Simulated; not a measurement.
# CO, r2SCAN: a self-consistent calculation at fixed positions

Program: an electronic-structure code (development build), plane waves with its own PAW datasets. The system is an isolated atom, molecule or cluster in a periodic box.

## Input

Lengths are in Å, energies in eV and positions fractional. Keys for the starting density, mixing and convergence are left out.

```yaml
crystal:
  lattice:
    - [10.092868, 0.0, 0.0]
    - [0.0, 9.970428, 0.0]
    - [0.0, 0.0, 11.612757]
  atoms:
    - { symbol: C, position: [0.199398, 0.711533, 0.915861] }
    - { symbol: O, position: [0.33805, 0.74357, 0.825119] }
kpoints:
  mp_grid: { grid: [1, 1, 1], shift: [0.0, 0.0, 0.0] }
magnetization:
  spin_polarized: false
scf:
  occupations: { method: fermi_dirac }
  lower_state_search: "off"
hamiltonian:
  pseudopotentials: { kind: paw }
  xc: r2scan
basis:
  ecutwfc: 500
```

## Result

- Free energy: -810.9772 eV per cell, -405.4886 eV per atom (its zero depends on the PAW datasets)
- Energy extrapolated to zero smearing: -810.9772 eV per cell
- Valence electrons: 10
- k-points at the start of the run: 1
- Spin: not polarised

Electrons near each atom are the smooth valence density's integral over a sphere (radii in Å: C 1.06, O 0.95). The spheres may overlap, only waves up to 11 Å⁻¹ are summed, and the values aren't ionic charges.

| Atom | Electrons |
|---|---|
| C 1 | 2.86 |
| O 2 | 5.24 |

Long-wave Fourier components of the smooth valence density, as its integral over the cell times exp(-iG·r), in electrons:

| h k l | d, Å | Re | Im |
|---|---|---|---|
| 0 0 1 | 11.613 | 5.87 | 7.22 |
| 1 0 0 | 10.093 | -2.05 | -8.48 |
| 0 1 0 | 9.970 | -1.09 | 9.45 |
| 1 0 1 | 7.618 | 5.59 | -7.25 |
| 1 0 -1 | 7.618 | -6.56 | -2.82 |
| 0 1 1 | 7.565 | -7.67 | 4.89 |
| 0 1 -1 | 7.565 | 6.05 | 6.12 |
| 1 1 0 | 7.093 | 7.89 | -1.07 |
| 1 -1 0 | 7.093 | -8.14 | 2.98 |
| 1 1 1 | 6.053 | 6.19 | 5.97 |
| 1 1 -1 | 6.053 | 2.94 | -5.56 |
| 1 -1 1 | 6.053 | -7.58 | -4.56 |
| 1 -1 -1 | 6.053 | -2.19 | 7.00 |
| 0 0 2 | 5.806 | -1.73 | 7.29 |

This state isn't known to be the ground state.
